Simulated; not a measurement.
# Bi2O4HoBr, PBEsol: a self-consistent calculation at fixed positions

Program: an electronic-structure code (development build), plane waves with its own PAW datasets. The cell is strained, with displaced atoms. It was generated, and needn't be a real material.

## Input

Lengths are in Å, energies in eV and positions fractional. Keys for the starting density, mixing and convergence are left out.

```yaml
crystal:
  lattice:
    - [3.936562, -0.001354, -0.00148]
    - [-0.001354, 3.956762, -0.018311]
    - [-0.0035, -0.043307, 9.269444]
  atoms:
    - { symbol: Bi, position: [0.481754, 0.520334, 0.732174] }
    - { symbol: Bi, position: [0.486239, 0.435896, 0.258964] }
    - { symbol: O, position: [0.491762, 0.02625, 0.854043] }
    - { symbol: O, position: [0.046529, 0.498502, 0.854637] }
    - { symbol: O, position: [0.503751, 0.997499, 0.169733] }
    - { symbol: O, position: [0.007763, 0.491471, 0.164876] }
    - { symbol: Ho, position: [0.038363, 0.062363, 0.994935] }
    - { symbol: Br, position: [0.959715, 0.014113, 0.484569] }
kpoints:
  mp_grid: { grid: [5, 5, 2], shift: [0.5, 0.0, 0.0] }
magnetization:
  spin_polarized: false
scf:
  occupations: { method: fermi_dirac }
  lower_state_search: "off"
hamiltonian:
  pseudopotentials: { kind: paw }
  xc: pbesol
basis:
  ecutwfc: 420
```

## Result

- Free energy: -40672.9231 eV per cell, -5084.1154 eV per atom (its zero depends on the PAW datasets)
- Energy extrapolated to zero smearing: -40672.5415 eV per cell
- Valence electrons: 82
- k-points at the start of the run: 26
- Spin: not polarised

Electrons near each atom are the smooth valence density's integral over a sphere (radii in Å: Bi 1.40, O 0.95, Ho 1.40, Br 1.40). The spheres may overlap, only waves up to 11 Å⁻¹ are summed, and the values aren't ionic charges.

| Atom | Electrons |
|---|---|
| Bi 1 | 12.73 |
| Bi 2 | 13.08 |
| O 3 | 5.65 |
| O 4 | 5.70 |
| O 5 | 5.73 |
| O 6 | 5.68 |
| Ho 7 | 18.99 |
| Br 8 | 6.02 |

Long-wave Fourier components of the smooth valence density, as its integral over the cell times exp(-iG·r), in electrons:

| h k l | d, Å | Re | Im |
|---|---|---|---|
| 0 0 1 | 9.269 | 24.0 | -1.01 |
| 0 0 2 | 4.635 | -8.11 | 1.97 |
| 0 1 0 | 3.957 | -0.06 | -10.1 |
| 1 0 0 | 3.937 | -0.35 | -6.53 |
| 0 1 -1 | 3.651 | 15.8 | -5.39 |
| 0 1 1 | 3.627 | 7.57 | -6.64 |
| 1 0 -1 | 3.624 | 11.0 | -5.67 |
| 1 0 1 | 3.622 | 14.4 | -5.44 |
| 0 0 3 | 3.090 | -2.73 | 4.48 |
| 0 1 -2 | 3.023 | 28.4 | -5.38 |
| 1 0 -2 | 3.001 | 30.2 | -2.46 |
| 1 0 2 | 2.999 | 32.9 | 1.28 |
| 0 1 2 | 2.995 | 31.3 | -0.83 |
| 1 -1 0 | 2.792 | 12.1 | 3.23 |

This state isn't known to be the ground state.
